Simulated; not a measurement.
# Ge4Se4, r2SCAN: a self-consistent calculation at fixed positions

Program: an electronic-structure code (development build), plane waves with its own PAW datasets. The cell is a known structure type with other elements put in, then strained and with its atoms displaced. It was generated, and needn't be a real material.

## Input

Lengths are in Å, energies in eV and positions fractional. Keys for the starting density, mixing and convergence are left out.

```yaml
crystal:
  lattice:
    - [4.523241, -0.041293, -0.012255]
    - [-0.100255, 11.020847, 0.130126]
    - [-0.010403, 0.045494, 3.792025]
  atoms:
    - { symbol: Ge, position: [0.132784, 0.090029, 0.262104] }
    - { symbol: Ge, position: [0.889241, 0.868962, 0.684098] }
    - { symbol: Ge, position: [0.60741, 0.372934, 0.718628] }
    - { symbol: Ge, position: [0.361577, 0.611435, 0.218628] }
    - { symbol: Se, position: [0.458166, 0.822409, 0.225659] }
    - { symbol: Se, position: [0.456763, 0.15454, 0.792877] }
    - { symbol: Se, position: [0.988705, 0.653899, 0.788323] }
    - { symbol: Se, position: [0.959282, 0.353965, 0.227286] }
kpoints:
  mp_grid: { grid: [4, 2, 5], shift: [0.5, 0.5, 0.0] }
magnetization:
  spin_polarized: false
scf:
  occupations: { method: fermi_dirac }
  lower_state_search: "off"
hamiltonian:
  pseudopotentials: { kind: paw }
  xc: r2scan
basis:
  ecutwfc: 500
```

## Result

- Free energy: -39124.6178 eV per cell, -4890.5772 eV per atom (its zero depends on the PAW datasets)
- Energy extrapolated to zero smearing: -39124.6155 eV per cell
- Valence electrons: 120
- k-points at the start of the run: 20
- Spin: not polarised

Electrons near each atom are the smooth valence density's integral over a sphere (radii in Å: Ge 1.40, Se 1.40). The spheres may overlap, only waves up to 11 Å⁻¹ are summed, and the values aren't ionic charges.

| Atom | Electrons |
|---|---|
| Ge 1 | 12.65 |
| Ge 2 | 12.62 |
| Ge 3 | 12.77 |
| Ge 4 | 12.79 |
| Se 5 | 15.08 |
| Se 6 | 15.14 |
| Se 7 | 15.13 |
| Se 8 | 15.04 |

Long-wave Fourier components of the smooth valence density, as the integral over the cell of the density times exp(-iG·r), in electrons:

| h k l | d, Å | Re | Im |
|---|---|---|---|
| 0 1 0 | 11.017 | -1.86 | 3.24 |
| 0 2 0 | 5.509 | -16.3 | -0.24 |
| 1 0 0 | 4.523 | 0.60 | -5.43 |
| 1 -1 0 | 4.211 | -6.33 | -9.93 |
| 1 1 0 | 4.157 | -0.68 | -2.74 |
| 0 0 1 | 3.791 | 4.73 | -1.39 |
| 0 3 0 | 3.672 | 2.81 | -8.95 |
| 0 1 1 | 3.611 | -1.18 | 0.51 |
| 0 1 -1 | 3.559 | -6.22 | -0.24 |
| 1 -2 0 | 3.527 | 35.9 | -4.98 |
| 1 2 0 | 3.465 | -24.9 | -1.57 |
| 0 2 1 | 3.158 | -0.48 | -14.3 |
| 0 2 -1 | 3.089 | -5.77 | -4.60 |
| 1 0 -1 | 2.913 | 19.8 | -4.45 |

This state isn't known to be the ground state.
